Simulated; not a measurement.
# Ru4Pr2Ge4, PBE: a self-consistent calculation at fixed positions

Program: an electronic-structure code (development build), plane waves with its own PAW datasets. The cell matches entry 1538019 of the Crystallography Open Database, at 1.027 times its volume per atom.

## Input

Lengths are in Å, energies in eV and positions fractional. Keys for the starting density, mixing and convergence are left out.

```yaml
crystal:
  lattice:
    - [0.0, 0.0, 10.1107234]
    - [-4.30073976, 4.30073976, 0.0]
    - [2.15036988, 2.15036988, -5.0553617]
  atoms:
    - { symbol: Ru, position: [0.0, 0.75, 0.5], spin: 2.0 }
    - { symbol: Ru, position: [0.5, 0.25, 0.5], spin: 2.0 }
    - { symbol: Ru, position: [0.0, 0.25, 0.5], spin: 2.0 }
    - { symbol: Ru, position: [0.5, 0.75, 0.5], spin: 2.0 }
    - { symbol: Pr, position: [0.0, 0.0, 0.0], spin: 2.0 }
    - { symbol: Pr, position: [0.5, 0.5, 0.0], spin: 2.0 }
    - { symbol: Ge, position: [0.375, 0.0, 0.0] }
    - { symbol: Ge, position: [0.875, 0.5, 0.0] }
    - { symbol: Ge, position: [0.125, 0.5, 0.0] }
    - { symbol: Ge, position: [0.625, 0.0, 0.0] }
kpoints:
  mp_grid: { grid: [4, 3, 6], shift: [0.5, 0.5, 0.0] }
magnetization:
  spin_polarized: true
scf:
  occupations: { method: fermi_dirac }
  lower_state_search: "off"
hamiltonian:
  pseudopotentials: { kind: paw }
  xc: pbe
basis:
  ecutwfc: 420
```

## Result

- Free energy: -54570.1444 eV per cell, -5457.0144 eV per atom (its zero depends on the PAW datasets)
- Energy extrapolated to zero smearing: -54569.9201 eV per cell
- Valence electrons: 146
- k-points at the start of the run: 24
- Spin: collinear
- Total spin moment of the cell: about 4.2 μB

Electrons near each atom are the smooth valence density's integral over a sphere (radii in Å: Ru 1.40, Pr 1.40, Ge 1.40). The spheres may overlap, only waves up to 11 Å⁻¹ are summed, and the values aren't ionic charges. The spin moments are the program's own, from other spheres that don't overlap.

| Atom | Electrons | Spin moment, μB |
|---|---|---|
| Ru 1 | 15.23 | -0.08 |
| Ru 2 | 15.23 | -0.08 |
| Ru 3 | 15.23 | -0.08 |
| Ru 4 | 15.23 | -0.08 |
| Pr 5 | 10.40 | 2.10 |
| Pr 6 | 10.40 | 2.10 |
| Ge 7 | 13.38 | 0.00 |
| Ge 8 | 13.38 | 0.00 |
| Ge 9 | 13.38 | 0.00 |
| Ge 10 | 13.38 | 0.00 |

Long-wave Fourier components of the smooth valence density, as its integral over the cell times exp(-iG·r), in electrons:

| h k l | d, Å | Re | Im |
|---|---|---|---|
| 2 0 -1 | 5.055 | -34.6 | 0.00 |
| 1 1 0 | 3.958 | -15.9 | 0.00 |
| 1 1 -1 | 3.958 | -15.9 | 0.00 |
| 1 -1 0 | 3.958 | -15.9 | 0.00 |
| 1 -1 -1 | 3.958 | -15.9 | 0.00 |
| 0 0 1 | 3.041 | 11.2 | 0.00 |
| 0 2 0 | 3.041 | 11.2 | 0.00 |
| 3 1 -2 | 2.653 | 34.6 | 0.00 |
| 3 1 -1 | 2.653 | 34.6 | 0.00 |
| 3 -1 -2 | 2.653 | 34.6 | 0.00 |
| 3 -1 -1 | 2.653 | 34.6 | 0.00 |
| 2 0 0 | 2.606 | 42.3 | 0.00 |
| 2 0 -2 | 2.606 | 42.3 | 0.00 |
| 2 2 -1 | 2.606 | 42.3 | 0.00 |

This state isn't known to be the ground state. An open f shell has many self-consistent states, and a run often ends in a higher one.
